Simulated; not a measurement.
# AgYb, r2SCAN: a self-consistent calculation at fixed positions

Program: an electronic-structure code (development build), plane waves with its own PAW datasets. The cell is a known structure type with other elements put in, at an estimated volume. It was generated, and needn't be a real material.

## Input

Lengths are in Å, energies in eV and positions fractional. Keys for the starting density, mixing and convergence are left out.

```yaml
crystal:
  lattice:
    - [3.558966, 0.0, 0.0]
    - [0.0, 3.558966, 0.0]
    - [0.0, 0.0, 3.558966]
  atoms:
    - { symbol: Ag, position: [0.0, 0.0, 0.0] }
    - { symbol: Yb, position: [0.5, 0.5, 0.5] }
kpoints:
  mp_grid: { grid: [5, 5, 5], shift: [0.0, 0.0, 0.0] }
magnetization:
  spin_polarized: false
scf:
  occupations: { method: gaussian, width: 0.2103 }
  lower_state_search: standard
hamiltonian:
  pseudopotentials: { kind: paw }
  xc: r2scan
basis:
  ecutwfc: 500
```

## Result

- Free energy: -21410.4580 eV per cell, -10705.2290 eV per atom (its zero depends on the PAW datasets)
- Energy extrapolated to zero smearing: -21410.4329 eV per cell
- Valence electrons: 43
- k-points at the start of the run: 10
- Spin: not polarised

Electrons near each atom are the smooth valence density's integral over a sphere (radii in Å: Ag 1.40, Yb 1.40). The spheres may overlap, only waves up to 11 Å⁻¹ are summed, and the values aren't ionic charges.

| Atom | Electrons |
|---|---|
| Ag 1 | 18.19 |
| Yb 2 | 22.06 |

Long-wave Fourier components of the smooth valence density, as its integral over the cell times exp(-iG·r), in electrons:

| h k l | d, Å | Re | Im |
|---|---|---|---|
| 0 0 1 | 3.559 | -3.85 | 0.00 |
| 0 1 0 | 3.559 | -3.85 | 0.00 |
| 1 0 0 | 3.559 | -3.85 | 0.00 |
| 0 1 1 | 2.517 | 25.5 | 0.00 |
| 0 1 -1 | 2.517 | 25.5 | 0.00 |
| 1 0 1 | 2.517 | 25.5 | 0.00 |
| 1 0 -1 | 2.517 | 25.5 | 0.00 |
| 1 1 0 | 2.517 | 25.5 | 0.00 |
| 1 -1 0 | 2.517 | 25.5 | 0.00 |
| 1 1 1 | 2.055 | -3.76 | 0.00 |
| 1 1 -1 | 2.055 | -3.76 | 0.00 |
| 1 -1 1 | 2.055 | -3.76 | 0.00 |
| 1 -1 -1 | 2.055 | -3.76 | 0.00 |
| 0 0 2 | 1.780 | 17.4 | 0.00 |

This state isn't known to be the ground state.
